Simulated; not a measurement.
# S4Fe2K2, a composed functional: a self-consistent calculation at fixed positions

Program: an electronic-structure code (development build), plane waves with its own PAW datasets. The cell matches entry 1527168 of the Crystallography Open Database, at 0.976 times its volume per atom.

## Input

Lengths are in Å, energies in eV and positions fractional. Keys for the starting density, mixing and convergence are left out.

```yaml
crystal:
  lattice:
    - [3.496504, 5.5944064, 0.0]
    - [3.496504, -5.5944064, 0.0]
    - [2.04978455, 0.0, -4.94861947]
  atoms:
    - { symbol: S, position: [0.306, 0.084, 0.9] }
    - { symbol: S, position: [0.916, 0.694, 0.6] }
    - { symbol: S, position: [0.694, 0.916, 0.1] }
    - { symbol: S, position: [0.084, 0.306, 0.4] }
    - { symbol: Fe, position: [0.992, 0.008, 0.75] }
    - { symbol: Fe, position: [0.008, 0.992, 0.25] }
    - { symbol: K, position: [0.355, 0.645, 0.75] }
    - { symbol: K, position: [0.645, 0.355, 0.25] }
kpoints:
  mp_grid: { grid: [2, 2, 2], shift: [0, 0, 0] }
magnetization:
  spin_polarized: false
scf:
  occupations: { method: gaussian, width: 0.0213 }
hamiltonian:
  pseudopotentials: { kind: paw }
  xc:
    exchange: hjs_pbesol
    correlation: pbesol
    exx: { coeff: 0.26, omega: 0.227 }
basis:
  ecutwfc: 420
```

## Result

The hybrid ran on the mesh above. Its free energy and density were then corrected to a 3×3×4 mesh, by adding the change that a PBEsol run showed between the two meshes.

- Free energy: -15525.8462 eV per cell, -1940.7308 eV per atom (its zero depends on the PAW datasets)
- Valence electrons: 74
- k-points at the start of the run: 6
- Spin: not polarised

Electrons near each atom are the smooth valence density's integral over a sphere (radii in Å: S 1.32, Fe 1.40, K 1.40). The spheres may overlap, only waves up to 11 Å⁻¹ are summed, and the values aren't ionic charges.

| Atom | Electrons |
|---|---|
| S 1 | 5.34 |
| S 2 | 5.34 |
| S 3 | 5.34 |
| S 4 | 5.34 |
| Fe 5 | 16.12 |
| Fe 6 | 16.12 |
| K 7 | 7.82 |
| K 8 | 7.82 |

Long-wave Fourier components of the smooth valence density, as its integral over the cell times exp(-iG·r), in electrons:

| h k l | d, Å | Re | Im |
|---|---|---|---|
| 0 1 0 | 5.595 | 24.7 | 0.00 |
| 1 0 0 | 5.595 | 24.7 | 0.00 |
| 1 -1 0 | 5.594 | 28.3 | 0.00 |
| 0 1 1 | 4.525 | -2.98 | 0.00 |
| 1 0 1 | 4.525 | 2.98 | 0.00 |
| 1 -1 1 | 3.707 | -5.88 | 0.00 |
| 1 -1 -1 | 3.707 | 5.88 | 0.00 |
| 1 1 0 | 3.230 | 25.5 | 0.00 |
| 1 -2 0 | 3.230 | 31.1 | 0.00 |
| 2 -1 0 | 3.230 | 31.1 | 0.00 |
| 0 1 -1 | 3.216 | 14.5 | 0.00 |
| 1 0 -1 | 3.216 | -14.5 | 0.00 |
| 2 -1 1 | 2.978 | -4.42 | 0.00 |
| 1 -2 -1 | 2.978 | 4.42 | 0.00 |

This state isn't known to be the ground state.
